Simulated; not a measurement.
# BGa2Ni6, a composed functional: a self-consistent calculation at fixed positions

Program: an electronic-structure code (development build), plane waves with its own PAW datasets. The cell is a known structure type with other elements put in, at an estimated volume. It was generated, and needn't be a real material.

## Input

Lengths are in Å, energies in eV and positions fractional. Keys for the starting density, mixing and convergence are left out.

```yaml
crystal:
  lattice:
    - [6.165531, 0.0, 0.0]
    - [-3.082766, 5.339512, 0.0]
    - [0.0, 0.0, 2.923704]
  atoms:
    - { symbol: B, position: [0.0, 0.0, 0.5] }
    - { symbol: Ga, position: [0.3333, 0.6667, 0.0] }
    - { symbol: Ga, position: [0.6667, 0.3333, 0.0] }
    - { symbol: Ni, position: [0.608, 0.0, 0.5] }
    - { symbol: Ni, position: [0.392, 0.392, 0.5] }
    - { symbol: Ni, position: [0.0, 0.608, 0.5] }
    - { symbol: Ni, position: [0.247, 0.0, 0.0] }
    - { symbol: Ni, position: [0.753, 0.753, 0.0] }
    - { symbol: Ni, position: [0.0, 0.247, 0.0] }
kpoints:
  mp_grid: { grid: [4, 4, 6], shift: [0.0, 0.0, 0.0] }
magnetization:
  spin_polarized: false
scf:
  occupations: { method: fermi_dirac }
  lower_state_search: "off"
hamiltonian:
  pseudopotentials: { kind: paw }
  xc:
    exchange: { pbe: { weight: 1.0, kappa: 0.484, mu: 0.2038 } }
    correlation: pbe
basis:
  ecutwfc: 420
```

## Result

- Free energy: -42666.4029 eV per cell, -4740.7114 eV per atom (its zero depends on the PAW datasets)
- Energy extrapolated to zero smearing: -42666.3049 eV per cell
- Valence electrons: 137
- k-points at the start of the run: 28
- Spin: not polarised

Electrons near each atom are the smooth valence density's integral over a sphere (radii in Å: B 1.15, Ga 1.40, Ni 1.38). The spheres may overlap, only waves up to 11 Å⁻¹ are summed, and the values aren't ionic charges.

| Atom | Electrons |
|---|---|
| B 1 | 2.93 |
| Ga 2 | 12.76 |
| Ga 3 | 12.76 |
| Ni 4 | 17.98 |
| Ni 5 | 17.98 |
| Ni 6 | 17.98 |
| Ni 7 | 18.12 |
| Ni 8 | 18.12 |
| Ni 9 | 18.12 |

Long-wave Fourier components of the smooth valence density, as its integral over the cell times exp(-iG·r), in electrons:

| h k l | d, Å | Re | Im |
|---|---|---|---|
| 0 1 0 | 5.340 | -1.19 | 0.00 |
| 1 0 0 | 5.340 | -1.19 | 0.00 |
| 1 -1 0 | 5.340 | -1.20 | 0.00 |
| 1 1 0 | 3.083 | -12.0 | 3.74 |
| 1 -2 0 | 3.083 | -12.0 | 3.74 |
| 2 -1 0 | 3.083 | -12.0 | -3.74 |
| 0 0 1 | 2.924 | 16.6 | 0.00 |
| 0 2 0 | 2.670 | -1.94 | 0.00 |
| 2 0 0 | 2.670 | -1.94 | 0.00 |
| 2 -2 0 | 2.670 | -1.92 | 0.00 |
| 0 1 1 | 2.564 | 10.7 | 0.00 |
| 0 1 -1 | 2.564 | 10.7 | 0.00 |
| 1 0 1 | 2.564 | 10.7 | 0.00 |
| 1 0 -1 | 2.564 | 10.7 | 0.00 |

This state isn't known to be the ground state.
